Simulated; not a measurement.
# Nb2O4Li2Ta2Se4Pb2, a composed functional: a self-consistent calculation at fixed positions

Program: an electronic-structure code (development build), plane waves with its own PAW datasets. The cell is a stack of two films. It was generated, and needn't be a real material.

## Input

Lengths are in Å, energies in eV and positions fractional. Keys for the starting density, mixing and convergence are left out.

```yaml
crystal:
  lattice:
    - [3.233571, -0.046679, -0.005528]
    - [-1.676288, 4.028534, -0.115634]
    - [-0.037449, -0.629187, 21.738797]
  atoms:
    - { symbol: Nb, position: [0.717471, 0.080771, 0.054602] }
    - { symbol: Nb, position: [0.129152, 0.976085, 0.188024] }
    - { symbol: O, position: [0.313363, 0.370856, 0.018354] }
    - { symbol: O, position: [0.718002, 0.197517, 0.147291] }
    - { symbol: O, position: [0.007692, 0.81318, 0.085185] }
    - { symbol: O, position: [0.499274, 0.737288, 0.217119] }
    - { symbol: Li, position: [0.373722, 0.533651, 0.122528] }
    - { symbol: Li, position: [0.850092, 0.446383, 0.254994] }
    - { symbol: Ta, position: [0.762132, 0.299342, 0.5218] }
    - { symbol: Ta, position: [0.722819, 0.280217, 0.861914] }
    - { symbol: Se, position: [0.40069, 0.611282, 0.457205] }
    - { symbol: Se, position: [0.442831, 0.609805, 0.804895] }
    - { symbol: Se, position: [0.422953, 0.594043, 0.584115] }
    - { symbol: Se, position: [0.43975, 0.63924, 0.941177] }
    - { symbol: Pb, position: [0.381724, 0.619519, 0.345734] }
    - { symbol: Pb, position: [0.484601, 0.603457, 0.69654] }
kpoints:
  mp_grid: { grid: [6, 5, 1], shift: [0.0, 0.0, 0.0] }
magnetization:
  spin_polarized: false
scf:
  occupations: { method: cold, width: 0.0416 }
  lower_state_search: "off"
hamiltonian:
  pseudopotentials: { kind: paw }
  xc: { exchange: { b88: 0.26, rpbe: 0.74 }, correlation: lda }
basis:
  ecutwfc: 420
```

## Result

- Free energy: -78115.5755 eV per cell, -4882.2235 eV per atom (its zero depends on the PAW datasets)
- Energy extrapolated to zero smearing: -78115.5753 eV per cell
- Valence electrons: 174
- k-points at the start of the run: 16
- Spin: not polarised

Electrons near each atom are the smooth valence density's integral over a sphere (radii in Å: Nb 1.40, O 0.95, Li 1.40, Ta 1.40, Se 1.40, Pb 1.40). The spheres may overlap, only waves up to 11 Å⁻¹ are summed, and the values aren't ionic charges.

| Atom | Electrons |
|---|---|
| Nb 1 | 11.70 |
| Nb 2 | 11.86 |
| O 3 | 5.72 |
| O 4 | 5.88 |
| O 5 | 5.82 |
| O 6 | 5.80 |
| Li 7 | 3.35 |
| Li 8 | 3.08 |
| Ta 9 | 11.46 |
| Ta 10 | 11.21 |
| Se 11 | 15.49 |
| Se 12 | 15.58 |
| Se 13 | 15.63 |
| Se 14 | 15.19 |
| Pb 15 | 12.22 |
| Pb 16 | 12.30 |

Long-wave Fourier components of the smooth valence density, as its integral over the cell times exp(-iG·r), in electrons:

| h k l | d, Å | Re | Im |
|---|---|---|---|
| 0 0 1 | 21.710 | 9.22 | 2.11 |
| 0 0 2 | 10.855 | 14.6 | -5.87 |
| 0 0 3 | 7.237 | -23.5 | 1.18 |
| 0 0 4 | 5.428 | -0.20 | -5.17 |
| 0 0 5 | 4.342 | 4.91 | 1.14 |
| 0 1 0 | 3.999 | -45.5 | 26.8 |
| 0 1 -1 | 3.974 | 26.2 | 16.7 |
| 0 1 1 | 3.892 | 20.8 | -35.6 |
| 0 1 -2 | 3.826 | -0.06 | 11.2 |
| 0 1 2 | 3.683 | -13.1 | -29.6 |
| 0 0 6 | 3.618 | 7.49 | -6.80 |
| 0 1 -3 | 3.590 | -5.41 | 17.7 |
| 0 1 3 | 3.416 | -3.98 | 3.21 |
| 0 1 -4 | 3.313 | 10.1 | -3.12 |

This state isn't known to be the ground state.
